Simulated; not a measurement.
# Ir2Sb2, PBE: a self-consistent calculation at fixed positions

Program: an electronic-structure code (development build), plane waves with its own PAW datasets. The cell is a known structure type with other elements put in, at an estimated volume. It was generated, and needn't be a real material.

## Input

Lengths are in Å, energies in eV and positions fractional. Keys for the starting density, mixing and convergence are left out.

```yaml
crystal:
  lattice:
    - [5.68754378, 2.84377189, 2.84377189]
    - [2.84377189, 5.68754378, 2.84377189]
    - [2.84377189, 2.84377189, 5.68754378]
  atoms:
    - { symbol: Ir, position: [0.0, 0.0, 0.0], spin: 4.0 }
    - { symbol: Ir, position: [0.5, 0.5, 0.5], spin: 4.0 }
    - { symbol: Sb, position: [0.25, 0.25, 0.25] }
    - { symbol: Sb, position: [0.75, 0.75, 0.75] }
kpoints:
  mp_grid: { grid: [5, 5, 5], shift: [0.0, 0.0, 0.0] }
magnetization:
  spin_polarized: true
scf:
  occupations: { method: fermi_dirac, width: 0.075 }
hamiltonian:
  pseudopotentials: { kind: paw }
  xc: pbe
basis:
  ecutwfc: 420
```

## Result

- Free energy: -36838.1719 eV per cell, -9209.5430 eV per atom (its zero depends on the PAW datasets)
- Energy extrapolated to zero smearing: -36838.1376 eV per cell
- Valence electrons: 64
- k-points at the start of the run: 19
- Spin: collinear, with every site's spin moment under 0.01 μB

Electrons near each atom are the smooth valence density's integral over a sphere (radii in Å: Ir 1.40, Sb 1.40). The spheres may overlap, only waves up to 11 Å⁻¹ are summed, and the values aren't ionic charges.

| Atom | Electrons |
|---|---|
| Ir 1 | 15.79 |
| Ir 2 | 15.79 |
| Sb 3 | 13.02 |
| Sb 4 | 13.02 |

Long-wave Fourier components of the smooth valence density, as the integral over the cell of the density times exp(-iG·r), in electrons:

| h k l | d, Å | Re | Im |
|---|---|---|---|
| 1 0 1 | 3.284 | 2.75 | 0.00 |
| 1 1 0 | 3.284 | 2.75 | 0.00 |
| 0 1 1 | 3.284 | 2.75 | 0.00 |
| 2 2 2 | 3.284 | 2.75 | 0.00 |
| 1 1 2 | 2.844 | 35.6 | 0.00 |
| 1 2 1 | 2.844 | 35.6 | 0.00 |
| 2 1 1 | 2.844 | 35.6 | 0.00 |
| 0 1 -1 | 2.011 | 23.3 | 0.00 |
| 1 0 -1 | 2.011 | 23.3 | 0.00 |
| 1 -1 0 | 2.011 | 23.3 | 0.00 |
| 3 2 3 | 2.011 | 23.3 | 0.00 |
| 3 3 2 | 2.011 | 23.3 | 0.00 |
| 2 3 3 | 2.011 | 23.3 | 0.00 |
| 0 0 2 | 1.715 | -1.39 | 0.00 |

This state isn't known to be the ground state.
